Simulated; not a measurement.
# Zr2Zn2Cu3, PBE: a self-consistent calculation at fixed positions

Program: an electronic-structure code (development build), plane waves with its own PAW datasets. The cell is a crystal's, with a point defect. It was generated, and needn't be a real material.

## Input

Lengths are in Å, energies in eV and positions fractional. Keys for the starting density, mixing and convergence are left out.

```yaml
crystal:
  lattice:
    - [-3.216795, 6.351846, 3.208485]
    - [3.167194, -0.016242, 3.191367]
    - [3.162012, 3.154061, -0.01106]
  atoms:
    - { symbol: Zr, position: [0.00418, 0.988875, 0.973218] }
    - { symbol: Zr, position: [0.499996, 0.509114, 0.974789] }
    - { symbol: Zn, position: [0.252467, 0.746123, 0.515789] }
    - { symbol: Zn, position: [0.769668, 0.298429, 0.470245] }
    - { symbol: Cu, position: [0.128622, 0.346296, 0.271221] }
    - { symbol: Cu, position: [0.62795, 0.867295, 0.263923] }
    - { symbol: Cu, position: [0.877549, 0.614637, 0.713307] }
kpoints:
  mp_grid: { grid: [3, 5, 5], shift: [0.5, 0.5, 0.0] }
magnetization:
  spin_polarized: false
scf:
  occupations: { method: fermi_dirac }
  lower_state_search: "off"
hamiltonian:
  pseudopotentials: { kind: paw }
  xc: pbe
basis:
  ecutwfc: 420
```

## Result

- Free energy: -34881.6332 eV per cell, -4983.0905 eV per atom (its zero depends on the PAW datasets)
- Energy extrapolated to zero smearing: -34881.5529 eV per cell
- Valence electrons: 105
- k-points at the start of the run: 38
- Spin: not polarised

Electrons near each atom are the smooth valence density's integral over a sphere (radii in Å: Zr 1.40, Zn 1.40, Cu 1.40). The spheres may overlap, only waves up to 11 Å⁻¹ are summed, and the values aren't ionic charges.

| Atom | Electrons |
|---|---|
| Zr 1 | 9.95 |
| Zr 2 | 9.83 |
| Zn 3 | 11.19 |
| Zn 4 | 11.30 |
| Cu 5 | 18.64 |
| Cu 6 | 18.57 |
| Cu 7 | 18.62 |

Long-wave Fourier components of the smooth valence density, as its integral over the cell times exp(-iG·r), in electrons:

| h k l | d, Å | Re | Im |
|---|---|---|---|
| 1 0 0 | 7.386 | 14.1 | 12.2 |
| 0 1 0 | 3.852 | -13.5 | 10.6 |
| 1 0 1 | 3.819 | -12.2 | 9.10 |
| 0 1 1 | 3.817 | -8.22 | -14.1 |
| 2 0 0 | 3.693 | -4.77 | -13.5 |
| 1 -1 0 | 3.680 | -1.18 | 13.8 |
| 0 0 1 | 3.671 | -11.4 | -14.4 |
| 1 1 1 | 3.655 | 0.69 | 21.6 |
| 1 1 0 | 3.201 | -15.5 | -7.18 |
| 1 -1 -1 | 3.177 | -14.5 | 3.52 |
| 2 0 1 | 3.169 | -14.5 | 1.61 |
| 1 0 -1 | 2.930 | 3.69 | -11.7 |
| 2 -1 0 | 2.924 | 11.3 | -13.7 |
| 2 1 1 | 2.914 | 9.57 | -5.30 |

This state isn't known to be the ground state.
